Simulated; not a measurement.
# Ag4P2, PBE: a self-consistent calculation at fixed positions

Program: an electronic-structure code (development build), plane waves with its own PAW datasets. The cell is a known structure type with other elements put in, at an estimated volume. It was generated, and needn't be a real material.

## Input

Lengths are in Å, energies in eV and positions fractional. Keys for the starting density, mixing and convergence are left out.

```yaml
crystal:
  lattice:
    - [1.693306, 2.932886, 0.0]
    - [-1.693306, 2.932886, 0.0]
    - [0.0, -1.955257, 12.14916]
  atoms:
    - { symbol: Ag, position: [0.29, 0.29, 0.87] }
    - { symbol: Ag, position: [0.71, 0.71, 0.13] }
    - { symbol: Ag, position: [0.123, 0.123, 0.369] }
    - { symbol: Ag, position: [0.877, 0.877, 0.631] }
    - { symbol: P, position: [0.417, 0.417, 0.251] }
    - { symbol: P, position: [0.583, 0.583, 0.749] }
kpoints:
  mp_grid: { grid: [6, 6, 2], shift: [0.5, 0.5, 0.0] }
magnetization:
  spin_polarized: false
scf:
  occupations: { method: cold, width: 0.2478 }
  lower_state_search: "off"
hamiltonian:
  pseudopotentials: { kind: paw }
  xc: pbe
basis:
  ecutwfc: 420
```

## Result

- Free energy: -31870.0390 eV per cell, -5311.6732 eV per atom (its zero depends on the PAW datasets)
- Energy extrapolated to zero smearing: -31870.0370 eV per cell
- Valence electrons: 86
- k-points at the start of the run: 24
- Spin: not polarised

Electrons near each atom are the smooth valence density's integral over a sphere (radii in Å: Ag 1.40, P 1.39). The spheres may overlap, only waves up to 11 Å⁻¹ are summed, and the values aren't ionic charges.

| Atom | Electrons |
|---|---|
| Ag 1 | 18.14 |
| Ag 2 | 18.14 |
| Ag 3 | 18.17 |
| Ag 4 | 18.17 |
| P 5 | 4.83 |
| P 6 | 4.83 |

Long-wave Fourier components of the smooth valence density, as its integral over the cell times exp(-iG·r), in electrons:

| h k l | d, Å | Re | Im |
|---|---|---|---|
| 0 0 1 | 12.149 | 0.11 | 0.00 |
| 0 0 2 | 6.075 | -12.5 | 0.00 |
| 0 0 3 | 4.050 | 0.46 | 0.00 |
| 0 0 4 | 3.037 | -46.8 | 0.00 |
| 1 0 0 | 2.923 | 8.67 | 0.00 |
| 1 1 -1 | 2.923 | 8.65 | 0.00 |
| 0 1 0 | 2.923 | 8.67 | 0.00 |
| 1 0 -1 | 2.896 | -19.2 | 0.00 |
| 1 1 0 | 2.896 | -19.2 | 0.00 |
| 0 1 -1 | 2.896 | -19.2 | 0.00 |
| 1 0 1 | 2.792 | -12.4 | 0.00 |
| 1 1 -2 | 2.792 | -12.4 | 0.00 |
| 0 1 1 | 2.792 | -12.4 | 0.00 |
| 1 0 -2 | 2.721 | -37.4 | 0.00 |

This state isn't known to be the ground state.
